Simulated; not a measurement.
# PdO2Ag2, a composed functional: a self-consistent calculation at fixed positions

Program: an electronic-structure code (development build), plane waves with its own PAW datasets. The cell is strained, with displaced atoms. It was generated, and needn't be a real material.

## Input

Lengths are in Å, energies in eV and positions fractional. Keys for the starting density, mixing and convergence are left out.

```yaml
crystal:
  lattice:
    - [0.004012, 3.110806, 0.002213]
    - [4.709841, 0.006075, 0.00682]
    - [2.349517, 1.5548, -5.106821]
  atoms:
    - { symbol: Pd, position: [0.057818, 0.939645, 0.984117], spin: 1.0 }
    - { symbol: O, position: [0.336236, 0.846927, 0.279109] }
    - { symbol: O, position: [0.650969, 0.141668, 0.740018] }
    - { symbol: Ag, position: [0.293262, 0.38985, 0.288992] }
    - { symbol: Ag, position: [0.648273, 0.658321, 0.72123] }
kpoints:
  mp_grid: { grid: [4, 3, 2], shift: [0, 0, 0] }
magnetization:
  spin_polarized: true
scf:
  occupations: { method: fermi_dirac, width: 0.1008 }
hamiltonian:
  pseudopotentials: { kind: paw }
  xc:
    exchange: pbe
    correlation: pbe
    exx: [{ coeff: 0.235, omega: 0.585 }, { coeff: 0.129 }]
basis:
  ecutwfc: 420
```

## Result

The hybrid ran on the mesh above. Its free energy and density were then corrected to a 6×4×4 mesh, by adding the change that a PBE run showed between the two meshes.

- Free energy: -23290.7248 eV per cell, -4658.1450 eV per atom (its zero depends on the PAW datasets)
- Valence electrons: 68
- k-points at the start of the run: 14
- Spin: collinear, with every site's spin moment under 0.01 μB

Electrons near each atom are the smooth valence density's integral over a sphere (radii in Å: Pd 1.40, O 0.95, Ag 1.40). The spheres may overlap, only waves up to 11 Å⁻¹ are summed, and the values aren't ionic charges.

| Atom | Electrons |
|---|---|
| Pd 1 | 17.49 |
| O 2 | 5.56 |
| O 3 | 5.60 |
| Ag 4 | 17.97 |
| Ag 5 | 17.93 |

Long-wave Fourier components of the smooth valence density, as its integral over the cell times exp(-iG·r), in electrons:

| h k l | d, Å | Re | Im |
|---|---|---|---|
| 0 0 1 | 5.111 | 6.97 | 1.80 |
| 0 1 0 | 4.282 | -0.69 | 8.62 |
| 0 1 1 | 4.273 | 2.32 | 9.67 |
| 1 0 0 | 2.977 | -4.97 | -6.31 |
| 1 0 1 | 2.975 | -15.1 | -5.89 |
| 0 1 -1 | 2.765 | 23.7 | -0.16 |
| 0 1 2 | 2.757 | 23.6 | 1.78 |
| 1 1 1 | 2.599 | 24.6 | 1.10 |
| 1 -1 0 | 2.593 | 20.0 | 0.20 |
| 0 0 2 | 2.556 | -17.9 | 4.24 |
| 0 2 1 | 2.355 | 32.4 | 0.05 |
| 1 1 0 | 2.319 | 3.90 | 0.15 |
| 1 1 2 | 2.314 | 7.44 | 2.04 |
| 1 -1 1 | 2.313 | 8.82 | -5.09 |

This state isn't known to be the ground state.
